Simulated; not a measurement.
# Zr3PbGe2Au2Y2, r2SCAN: a self-consistent calculation at fixed positions

Program: an electronic-structure code (development build), plane waves with its own PAW datasets. The cell is a stack of two films. It was generated, and needn't be a real material.

## Input

Lengths are in Å, energies in eV and positions fractional. Keys for the starting density, mixing and convergence are left out.

```yaml
crystal:
  lattice:
    - [4.522882, 0.001309, -0.000951]
    - [0.002007, 6.9366, -0.012587]
    - [-0.001731, -0.01494, 8.282171]
  atoms:
    - { symbol: Zr, position: [0.233274, 0.894375, 0.288531] }
    - { symbol: Zr, position: [0.737875, 0.670586, 0.121264] }
    - { symbol: Zr, position: [0.233903, 0.448346, 0.320647] }
    - { symbol: Pb, position: [0.771081, 0.229733, 0.123768] }
    - { symbol: Ge, position: [0.338834, 0.272451, 0.535854] }
    - { symbol: Ge, position: [0.870081, 0.712973, 0.708961] }
    - { symbol: Au, position: [0.382762, 0.626518, 0.553049] }
    - { symbol: Au, position: [0.860555, 0.184471, 0.683891] }
    - { symbol: "Y", position: [0.2698, 0.462872, 0.898539] }
    - { symbol: "Y", position: [0.379647, 0.933836, 0.850747] }
kpoints:
  mp_grid: { grid: [4, 3, 2], shift: [0.5, 0.0, 0.5] }
magnetization:
  spin_polarized: false
scf:
  occupations: { method: fermi_dirac, width: 0.0151 }
  lower_state_search: "off"
hamiltonian:
  pseudopotentials: { kind: paw }
  xc: r2scan
basis:
  ecutwfc: 500
```

## Result

- Free energy: -67156.5861 eV per cell, -6715.6586 eV per atom (its zero depends on the PAW datasets)
- Energy extrapolated to zero smearing: -67156.5819 eV per cell
- Valence electrons: 138
- k-points at the start of the run: 12
- Spin: not polarised

Electrons near each atom are the smooth valence density's integral over a sphere (radii in Å: Zr 1.40, Pb 1.40, Ge 1.40, Au 1.40, Y 1.40). The spheres may overlap, only waves up to 11 Å⁻¹ are summed, and the values aren't ionic charges.

| Atom | Electrons |
|---|---|
| Zr 1 | 9.79 |
| Zr 2 | 10.01 |
| Zr 3 | 10.44 |
| Pb 4 | 12.13 |
| Ge 5 | 13.40 |
| Ge 6 | 12.89 |
| Au 7 | 18.19 |
| Au 8 | 17.84 |
| Y 9 | 8.83 |
| Y 10 | 8.79 |

Long-wave Fourier components of the smooth valence density, as its integral over the cell times exp(-iG·r), in electrons:

| h k l | d, Å | Re | Im |
|---|---|---|---|
| 0 0 1 | 8.282 | -16.9 | 14.9 |
| 0 1 0 | 6.937 | -15.6 | -2.15 |
| 0 1 -1 | 5.327 | 8.14 | -1.22 |
| 0 1 1 | 5.308 | 8.47 | 5.73 |
| 1 0 0 | 4.523 | -3.66 | -10.5 |
| 0 0 2 | 4.141 | -9.67 | -24.8 |
| 1 0 -1 | 3.970 | 13.8 | 16.4 |
| 1 0 1 | 3.969 | -0.89 | 25.5 |
| 1 1 0 | 3.790 | 11.4 | 5.77 |
| 1 -1 0 | 3.788 | 1.88 | 17.3 |
| 0 1 -2 | 3.561 | -8.09 | -9.00 |
| 0 1 2 | 3.550 | -20.9 | -3.31 |
| 0 2 0 | 3.468 | -24.3 | -14.7 |
| 1 1 -1 | 3.449 | -3.36 | -7.31 |

This state isn't known to be the ground state.
